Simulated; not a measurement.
# Tl2CdGeSe4, PBE: a self-consistent calculation at fixed positions

Program: an electronic-structure code (development build), plane waves with its own PAW datasets. The cell is a known structure type with other elements put in, then strained and with its atoms displaced. It was generated, and needn't be a real material.

## Input

Lengths are in Å, energies in eV and positions fractional. Keys for the starting density, mixing and convergence are left out.

```yaml
crystal:
  lattice:
    - [-4.169813, 4.119587, 3.4078]
    - [4.122669, -4.020508, 3.234919]
    - [4.301415, 4.15211, -3.290657]
  atoms:
    - { symbol: Tl, position: [0.487805, 0.993545, 0.489363] }
    - { symbol: Tl, position: [0.004905, 0.509459, 0.499774] }
    - { symbol: Cd, position: [0.509069, 0.504196, 0.010577] }
    - { symbol: Ge, position: [0.006441, 0.001251, 0.996275] }
    - { symbol: Se, position: [0.398146, 0.401875, 0.353525] }
    - { symbol: Se, position: [0.598139, 0.955605, 0.008312] }
    - { symbol: Se, position: [0.045516, 0.045206, 0.648588] }
    - { symbol: Se, position: [0.952664, 0.598949, 0.996253] }
kpoints:
  mp_grid: { grid: [4, 4, 3], shift: [0.0, 0.0, 0.5] }
magnetization:
  spin_polarized: false
scf:
  occupations: { method: fermi_dirac }
  lower_state_search: "off"
hamiltonian:
  pseudopotentials: { kind: paw }
  xc: pbe
basis:
  ecutwfc: 420
```

## Result

- Free energy: -57316.9946 eV per cell, -7164.6243 eV per atom (its zero depends on the PAW datasets)
- Energy extrapolated to zero smearing: -57316.9920 eV per cell
- Valence electrons: 124
- k-points at the start of the run: 26
- Spin: not polarised

Electrons near each atom are the smooth valence density's integral over a sphere (radii in Å: Tl 1.40, Cd 1.40, Ge 1.40, Se 1.40). The spheres may overlap, only waves up to 11 Å⁻¹ are summed, and the values aren't ionic charges.

| Atom | Electrons |
|---|---|
| Tl 1 | 11.14 |
| Tl 2 | 11.14 |
| Cd 3 | 18.60 |
| Ge 4 | 12.74 |
| Se 5 | 14.90 |
| Se 6 | 14.87 |
| Se 7 | 14.90 |
| Se 8 | 14.91 |

Long-wave Fourier components of the smooth valence density, as its integral over the cell times exp(-iG·r), in electrons:

| h k l | d, Å | Re | Im |
|---|---|---|---|
| 0 0 1 | 5.995 | 20.0 | -1.92 |
| 1 -1 0 | 5.807 | 19.6 | -1.51 |
| 1 0 0 | 5.253 | -1.06 | -0.71 |
| 1 0 -1 | 5.251 | -1.36 | -1.53 |
| 0 1 0 | 5.178 | -1.14 | 1.38 |
| 0 1 -1 | 5.104 | -0.99 | -1.09 |
| 1 -1 -1 | 4.210 | 12.9 | -0.79 |
| 1 -1 1 | 4.133 | 14.7 | -0.47 |
| 1 1 -1 | 3.320 | -4.25 | -1.99 |
| 0 1 1 | 3.299 | -6.02 | 31.8 |
| 1 0 1 | 3.299 | -6.12 | 36.1 |
| 1 0 -2 | 3.298 | -7.37 | 29.1 |
| 2 -1 -1 | 3.271 | -5.24 | -33.0 |
| 2 -1 0 | 3.253 | -5.53 | -31.1 |

This state isn't known to be the ground state.
